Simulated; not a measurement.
# Zr4Re8, RPBE with spin-orbit coupling: a self-consistent calculation at fixed positions

Program: an electronic-structure code (development build), plane waves with its own PAW datasets. The cell matches entry 1539258 of the Crystallography Open Database, at 1.032 times its volume per atom.

## Input

Lengths are in Å, energies in eV and positions fractional. Keys for the starting density, mixing and convergence are left out.

```yaml
crystal:
  lattice:
    - [5.31601, 0.0, 0.0]
    - [-2.658005, 4.6038, 0.0]
    - [0.0, 0.0, 8.68285]
  atoms:
    - { symbol: Zr, position: [0.3333, 0.6667, 0.058] }
    - { symbol: Zr, position: [0.6666, 0.3333, 0.558] }
    - { symbol: Zr, position: [0.3333, 0.6667, 0.442] }
    - { symbol: Zr, position: [0.6667, 0.3334, 0.942] }
    - { symbol: Re, position: [0.833, 0.666, 0.25] }
    - { symbol: Re, position: [0.167, 0.833, 0.75] }
    - { symbol: Re, position: [0.334, 0.167, 0.25] }
    - { symbol: Re, position: [0.167, 0.334, 0.75] }
    - { symbol: Re, position: [0.833, 0.167, 0.25] }
    - { symbol: Re, position: [0.666, 0.833, 0.75] }
    - { symbol: Re, position: [0.0, 0.0, 0.0] }
    - { symbol: Re, position: [0.0, 0.0, 0.5] }
kpoints:
  mp_grid: { grid: [4, 4, 2], shift: [0.0, 0.0, 0.5] }
magnetization:
  noncollinear: true
  spin_orbit: true
scf:
  occupations: { method: fermi_dirac }
hamiltonian:
  pseudopotentials: { kind: paw_fr }
  xc: rpbe
basis:
  ecutwfc: 420
```

## Result

- Free energy: -104033.7716 eV per cell, -8669.4810 eV per atom (its zero depends on the PAW datasets)
- Energy extrapolated to zero smearing: -104033.5942 eV per cell
- Valence electrons: 168
- k-points at the start of the run: 10
- Spin: spinor wavefunctions, with every site's spin moment under 0.01 μB

Electrons near each atom are the smooth valence density's integral over a sphere (radii in Å: Zr 1.40, Re 1.40). The spheres may overlap, only waves up to 11 Å⁻¹ are summed, and the values aren't ionic charges.

| Atom | Electrons |
|---|---|
| Zr 1 | 9.99 |
| Zr 2 | 9.99 |
| Zr 3 | 9.99 |
| Zr 4 | 9.99 |
| Re 5 | 13.85 |
| Re 6 | 13.85 |
| Re 7 | 13.85 |
| Re 8 | 13.85 |
| Re 9 | 13.85 |
| Re 10 | 13.85 |
| Re 11 | 13.87 |
| Re 12 | 13.87 |

Long-wave Fourier components of the smooth valence density, as its integral over the cell times exp(-iG·r), in electrons:

| h k l | d, Å | Re | Im |
|---|---|---|---|
| 0 1 0 | 4.604 | 16.9 | 0.00 |
| 1 0 0 | 4.604 | 16.9 | 0.00 |
| 1 -1 0 | 4.604 | 16.9 | -0.01 |
| 0 0 2 | 4.341 | -19.6 | 0.00 |
| 0 1 1 | 4.067 | -8.77 | 0.00 |
| 0 1 -1 | 4.067 | 8.76 | 0.00 |
| 1 0 1 | 4.067 | 8.77 | 0.00 |
| 1 0 -1 | 4.067 | -8.76 | 0.00 |
| 1 -1 1 | 4.067 | -8.77 | 0.00 |
| 1 -1 -1 | 4.067 | 8.77 | 0.00 |
| 0 1 2 | 3.159 | -0.48 | 0.00 |
| 0 1 -2 | 3.159 | -0.47 | 0.00 |
| 1 0 2 | 3.159 | -0.48 | 0.00 |
| 1 0 -2 | 3.159 | -0.47 | 0.00 |

This state isn't known to be the ground state.
